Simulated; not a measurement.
# Tm4InGe4Ni2, PBE: a self-consistent calculation at fixed positions

Program: an electronic-structure code (development build), plane waves with its own PAW datasets. The cell is strained, with displaced atoms. It was generated, and needn't be a real material.

## Input

Lengths are in Å, energies in eV and positions fractional. Keys for the starting density, mixing and convergence are left out.

```yaml
crystal:
  lattice:
    - [-0.076842, 4.111001, 0.074595]
    - [7.610421, -2.195878, 0.031776]
    - [2.132594, -0.158318, -6.386016]
  atoms:
    - { symbol: Tm, position: [0.396058, 0.81533, 0.401666] }
    - { symbol: Tm, position: [0.607537, 0.226635, 0.610442] }
    - { symbol: Tm, position: [0.319513, 0.680618, 0.928782] }
    - { symbol: Tm, position: [0.671145, 0.304643, 0.08828] }
    - { symbol: In, position: [0.992146, 0.021262, 0.99856] }
    - { symbol: Ge, position: [0.20201, 0.386803, 0.729414] }
    - { symbol: Ge, position: [0.808375, 0.605159, 0.263819] }
    - { symbol: Ge, position: [0.080128, 0.128806, 0.355334] }
    - { symbol: Ge, position: [0.945357, 0.865767, 0.664013] }
    - { symbol: Ni, position: [0.243913, 0.438845, 0.346419] }
    - { symbol: Ni, position: [0.765765, 0.570665, 0.632111] }
kpoints:
  mp_grid: { grid: [5, 3, 3], shift: [0.5, 0.5, 0.5] }
magnetization:
  spin_polarized: false
scf:
  occupations: { method: fermi_dirac }
  lower_state_search: "off"
hamiltonian:
  pseudopotentials: { kind: paw }
  xc: pbe
basis:
  ecutwfc: 420
```

## Result

- Free energy: -86108.4013 eV per cell, -7828.0365 eV per atom (its zero depends on the PAW datasets)
- Energy extrapolated to zero smearing: -86107.6743 eV per cell
- Valence electrons: 197
- k-points at the start of the run: 23
- Spin: not polarised

Electrons near each atom are the smooth valence density's integral over a sphere (radii in Å: Tm 1.40, In 1.40, Ge 1.40, Ni 1.38). The spheres may overlap, only waves up to 11 Å⁻¹ are summed, and the values aren't ionic charges.

| Atom | Electrons |
|---|---|
| Tm 1 | 21.03 |
| Tm 2 | 21.19 |
| Tm 3 | 21.02 |
| Tm 4 | 21.07 |
| In 5 | 11.56 |
| Ge 6 | 13.37 |
| Ge 7 | 13.30 |
| Ge 8 | 13.35 |
| Ge 9 | 13.33 |
| Ni 10 | 17.98 |
| Ni 11 | 17.98 |

Long-wave Fourier components of the smooth valence density, as its integral over the cell times exp(-iG·r), in electrons:

| h k l | d, Å | Re | Im |
|---|---|---|---|
| 0 1 0 | 7.202 | -26.7 | -3.11 |
| 0 0 1 | 6.402 | -23.3 | -1.19 |
| 0 1 1 | 5.740 | -4.38 | -1.42 |
| 0 1 -1 | 4.189 | 3.94 | -0.48 |
| 1 -1 0 | 3.974 | -5.36 | -3.91 |
| 1 0 0 | 3.925 | -5.88 | -1.60 |
| 0 2 1 | 3.655 | -1.75 | -14.1 |
| 0 2 0 | 3.601 | -22.3 | 2.08 |
| 1 -1 -1 | 3.575 | -15.8 | 3.85 |
| 1 0 1 | 3.421 | -4.60 | 1.45 |
| 0 1 2 | 3.329 | -13.9 | 8.73 |
| 1 0 -1 | 3.276 | 11.5 | -1.94 |
| 1 -1 1 | 3.208 | 1.14 | 8.73 |
| 0 0 2 | 3.201 | 0.69 | -3.21 |

This state isn't known to be the ground state.
